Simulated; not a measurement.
# RbZn, r2SCAN: a self-consistent calculation at fixed positions

Program: an electronic-structure code (development build), plane waves with its own PAW datasets. The cell is a known structure type with other elements put in, at an estimated volume. It was generated, and needn't be a real material.

## Input

Lengths are in Å, energies in eV and positions fractional. Keys for the starting density, mixing and convergence are left out.

```yaml
crystal:
  lattice:
    - [0.0, 3.16534, 3.16534]
    - [3.16534, 0.0, 3.16534]
    - [3.16534, 3.16534, 0.0]
  atoms:
    - { symbol: Rb, position: [0.0, 0.0, 0.0] }
    - { symbol: Zn, position: [0.25, 0.25, 0.25] }
kpoints:
  mp_grid: { grid: [5, 5, 5], shift: [0.0, 0.0, 0.0] }
magnetization:
  spin_polarized: false
scf:
  occupations: { method: methfessel_paxton, width: 0.2987 }
  lower_state_search: "off"
hamiltonian:
  pseudopotentials: { kind: paw }
  xc: r2scan
basis:
  ecutwfc: 500
```

## Result

- Free energy: -6600.8181 eV per cell, -3300.4091 eV per atom (its zero depends on the PAW datasets)
- Energy extrapolated to zero smearing: -6600.8086 eV per cell
- Valence electrons: 21
- k-points at the start of the run: 10
- Spin: not polarised

Electrons near each atom are the smooth valence density's integral over a sphere (radii in Å: Rb 1.40, Zn 1.40). The spheres may overlap, only waves up to 11 Å⁻¹ are summed, and the values aren't ionic charges.

| Atom | Electrons |
|---|---|
| Rb 1 | 7.62 |
| Zn 2 | 11.17 |

Long-wave Fourier components of the smooth valence density, as its integral over the cell times exp(-iG·r), in electrons:

| h k l | d, Å | Re | Im |
|---|---|---|---|
| 0 0 1 | 3.655 | 5.06 | -9.37 |
| 0 1 0 | 3.655 | 5.06 | -9.37 |
| 1 0 0 | 3.655 | 5.06 | -9.37 |
| 1 1 1 | 3.655 | 5.06 | 9.37 |
| 0 1 1 | 3.165 | -4.21 | 0.00 |
| 1 0 1 | 3.165 | -4.21 | 0.00 |
| 1 1 0 | 3.165 | -4.21 | 0.00 |
| 0 1 -1 | 2.238 | 9.51 | 0.00 |
| 1 0 -1 | 2.238 | 9.51 | 0.00 |
| 1 1 2 | 2.238 | 9.51 | 0.00 |
| 1 2 1 | 2.238 | 9.51 | 0.00 |
| 1 -1 0 | 2.238 | 9.51 | 0.00 |
| 2 1 1 | 2.238 | 9.51 | 0.00 |
| 0 1 2 | 1.909 | 1.58 | 6.15 |

This state isn't known to be the ground state.
